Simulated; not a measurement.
# Fe3W3P3, PBE: a self-consistent calculation at fixed positions

Program: an electronic-structure code (development build), plane waves with its own PAW datasets. The cell is a known structure type with other elements put in, then strained and with its atoms displaced. It was generated, and needn't be a real material.

## Input

Lengths are in Å, energies in eV and positions fractional. Keys for the starting density, mixing and convergence are left out.

```yaml
crystal:
  lattice:
    - [3.0546, 5.159088, -0.08654]
    - [-2.8927, 5.065615, 0.088869]
    - [-0.110854, 0.00085, 3.70903]
  atoms:
    - { symbol: Fe, position: [0.247143, 0.751093, 0.005444] }
    - { symbol: Fe, position: [0.748604, 0.004595, 0.992416] }
    - { symbol: Fe, position: [0.999963, 0.255577, 0.0015] }
    - { symbol: W, position: [0.590828, 0.401057, 0.497954] }
    - { symbol: W, position: [0.407293, 0.00506, 0.495145] }
    - { symbol: W, position: [0.999502, 0.580125, 0.502883] }
    - { symbol: P, position: [0.336584, 0.330595, 0.993068] }
    - { symbol: P, position: [0.659112, 0.67094, 0.991197] }
    - { symbol: P, position: [0.008618, 0.996504, 0.494164] }
kpoints:
  mp_grid: { grid: [4, 4, 5], shift: [0.0, 0.5, 0.5] }
magnetization:
  spin_polarized: false
scf:
  occupations: { method: fermi_dirac }
  lower_state_search: "off"
hamiltonian:
  pseudopotentials: { kind: paw }
  xc: pbe
basis:
  ecutwfc: 420
```

## Result

- Free energy: -46866.4631 eV per cell, -5207.3848 eV per atom (its zero depends on the PAW datasets)
- Energy extrapolated to zero smearing: -46866.3135 eV per cell
- Valence electrons: 105
- k-points at the start of the run: 40
- Spin: not polarised

Electrons near each atom are the smooth valence density's integral over a sphere (radii in Å: Fe 1.40, W 1.40, P 1.39). The spheres may overlap, only waves up to 11 Å⁻¹ are summed, and the values aren't ionic charges.

| Atom | Electrons |
|---|---|
| Fe 1 | 16.49 |
| Fe 2 | 16.46 |
| Fe 3 | 16.53 |
| W 4 | 12.60 |
| W 5 | 12.66 |
| W 6 | 12.57 |
| P 7 | 5.55 |
| P 8 | 5.44 |
| P 9 | 5.51 |

Long-wave Fourier components of the smooth valence density, as its integral over the cell times exp(-iG·r), in electrons:

| h k l | d, Å | Re | Im |
|---|---|---|---|
| 1 0 0 | 5.206 | 6.61 | -0.32 |
| 1 1 0 | 5.110 | 5.96 | 0.11 |
| 0 1 0 | 5.065 | 6.31 | -1.76 |
| 0 0 1 | 3.704 | 13.7 | -0.02 |
| 1 0 -1 | 3.094 | 14.1 | 0.01 |
| 0 1 1 | 3.066 | 12.9 | 0.77 |
| 1 1 1 | 3.002 | 12.3 | -0.45 |
| 1 1 -1 | 2.997 | 13.9 | 0.68 |
| 2 1 0 | 2.996 | -16.0 | -9.18 |
| 1 -1 0 | 2.969 | -16.8 | 8.08 |
| 1 0 1 | 2.948 | 11.7 | 0.24 |
| 0 1 -1 | 2.919 | 12.3 | 0.46 |
| 1 2 0 | 2.916 | -13.7 | 9.51 |
| 2 0 0 | 2.603 | 0.66 | -0.62 |

This state isn't known to be the ground state.
